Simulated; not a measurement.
# Pt2Si2La, r2SCAN +U with spin-orbit coupling: a self-consistent calculation at fixed positions

Program: an electronic-structure code (development build), plane waves with its own PAW datasets. The cell is a known structure type with other elements put in, at an estimated volume. It was generated, and needn't be a real material.

## Input

Lengths are in Å, energies in eV and positions fractional. Keys for the starting density, mixing and convergence are left out.

```yaml
crystal:
  lattice:
    - [0.0, 4.379914, 0.0]
    - [4.379914, 0.0, 0.0]
    - [2.189957, 2.189957, -5.066738]
  atoms:
    - { symbol: Pt, position: [0.75, 0.25, 0.5] }
    - { symbol: Pt, position: [0.25, 0.75, 0.5] }
    - { symbol: Si, position: [0.375, 0.375, 0.25] }
    - { symbol: Si, position: [0.625, 0.625, 0.75] }
    - { symbol: La, position: [0.0, 0.0, 0.0] }
kpoints:
  mp_grid: { grid: [5, 5, 4], shift: [0.5, 0.5, 0.0] }
magnetization:
  noncollinear: true
  spin_orbit: true
scf:
  occupations: { method: fermi_dirac }
hamiltonian:
  pseudopotentials: { kind: paw_fr }
  xc: r2scan
  hubbard:
    projectors: all-electron-ortho-atomic
    sites: [{ species: Pt, l: d, u: 6.19, j: 0.38 }]
basis:
  ecutwfc: 500
```

## Result

- Free energy: -32552.8403 eV per cell, -6510.5681 eV per atom (its zero depends on the PAW datasets)
- Energy extrapolated to zero smearing: -32552.7966 eV per cell
- Valence electrons: 55
- k-points at the start of the run: 33
- Spin: spinor wavefunctions, with every site's spin moment under 0.01 μB

Electrons near each atom are the smooth valence density's integral over a sphere (radii in Å: Pt 1.40, Si 1.40, La 1.40). The spheres may overlap, only waves up to 11 Å⁻¹ are summed, and the values aren't ionic charges.

| Atom | Electrons |
|---|---|
| Pt 1 | 17.24 |
| Pt 2 | 17.24 |
| Si 3 | 3.46 |
| Si 4 | 3.46 |
| La 5 | 8.11 |

Eigenvalues of the Hubbard occupation matrices (spin and orbital together):

- Pt 1 5d: 0.90 0.90 0.91 0.91 0.91 0.91 0.95 0.95 0.96 0.96
- Pt 2 5d: 0.90 0.90 0.91 0.91 0.91 0.91 0.95 0.95 0.96 0.96

Long-wave Fourier components of the smooth valence density, as its integral over the cell times exp(-iG·r), in electrons:

| h k l | d, Å | Re | Im |
|---|---|---|---|
| 0 0 1 | 5.067 | -22.7 | 0.00 |
| 0 1 0 | 4.020 | 3.16 | 0.00 |
| 0 1 1 | 4.020 | 3.16 | 0.00 |
| 1 0 0 | 4.020 | 3.16 | 0.00 |
| 1 0 1 | 4.020 | 3.16 | 0.00 |
| 1 1 1 | 3.097 | -16.2 | 0.00 |
| 1 -1 0 | 3.097 | -16.3 | 0.00 |
| 0 1 2 | 2.675 | 4.08 | 0.00 |
| 0 1 -1 | 2.675 | 4.07 | 0.00 |
| 1 0 2 | 2.675 | 4.08 | 0.00 |
| 1 0 -1 | 2.675 | 4.07 | 0.00 |
| 1 1 0 | 2.643 | 22.3 | 0.00 |
| 1 1 2 | 2.643 | 22.3 | 0.00 |
| 1 -1 1 | 2.643 | 22.3 | 0.00 |

This state isn't known to be the ground state.
